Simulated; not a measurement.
# VN, RPBE +U: a self-consistent calculation at fixed positions

Program: an electronic-structure code (development build), plane waves with its own PAW datasets. The cell is strained, with displaced atoms. It was generated, and needn't be a real material.

## Input

Lengths are in Å, energies in eV and positions fractional. Keys for the starting density, mixing and convergence are left out.

```yaml
crystal:
  lattice:
    - [-0.089396, 2.142844, 2.151603]
    - [2.089034, -0.029759, 2.091966]
    - [2.135784, 2.129957, -0.076509]
  atoms:
    - { symbol: V, position: [0.025219, 0.970157, 0.009877], spin: 2.0 }
    - { symbol: "N", position: [0.494563, 0.491729, 0.506861], spin: 0.0 }
kpoints:
  mp_grid: { grid: [7, 7, 7], shift: [0.0, 0.5, 0.5] }
magnetization:
  spin_polarized: true
scf:
  occupations: { method: fermi_dirac }
hamiltonian:
  pseudopotentials: { kind: paw }
  xc: rpbe
  hubbard:
    projectors: all-electron-ortho-atomic
    sites: [{ species: V, l: d, u_eff: 5.3 }]
    double_counting: amf
basis:
  ecutwfc: 420
```

## Result

- Free energy: -3305.6166 eV per cell, -1652.8083 eV per atom (its zero depends on the PAW datasets)
- Energy extrapolated to zero smearing: -3305.6164 eV per cell
- Valence electrons: 18
- k-points at the start of the run: 172
- Spin: collinear, with every site's spin moment under 0.01 μB

Electrons near each atom are the smooth valence density's integral over a sphere (radii in Å: V 1.40, N 1.02). The spheres may overlap, only waves up to 11 Å⁻¹ are summed, and the values aren't ionic charges.

| Atom | Electrons |
|---|---|
| V 1 | 12.46 |
| N 2 | 4.98 |

Eigenvalues of the Hubbard occupation matrices (spin up; spin down):

- V 1 3d: 0.09 0.12 0.27 0.29 0.97; 0.09 0.12 0.27 0.29 0.97

Long-wave Fourier components of the smooth valence density, as its integral over the cell times exp(-iG·r), in electrons:

| h k l | d, Å | Re | Im |
|---|---|---|---|
| 1 0 0 | 2.551 | 4.28 | -1.28 |
| 0 0 1 | 2.531 | 4.33 | -0.33 |
| 0 1 0 | 2.459 | 4.07 | 1.18 |
| 1 1 1 | 2.414 | 4.14 | -0.36 |
| 1 1 0 | 2.157 | 8.53 | 0.38 |
| 0 1 1 | 2.154 | 8.48 | 0.79 |
| 1 0 1 | 2.151 | 8.49 | -1.39 |
| 1 0 -1 | 1.574 | 5.43 | -0.31 |
| 1 -1 0 | 1.537 | 4.81 | -1.34 |
| 0 1 -1 | 1.530 | 4.85 | 1.06 |
| 2 1 1 | 1.516 | 4.82 | -0.64 |
| 1 1 2 | 1.507 | 4.80 | -0.35 |
| 1 2 1 | 1.478 | 4.39 | 0.62 |
| 1 -1 -1 | 1.328 | 2.19 | -0.85 |

This state isn't known to be the ground state.
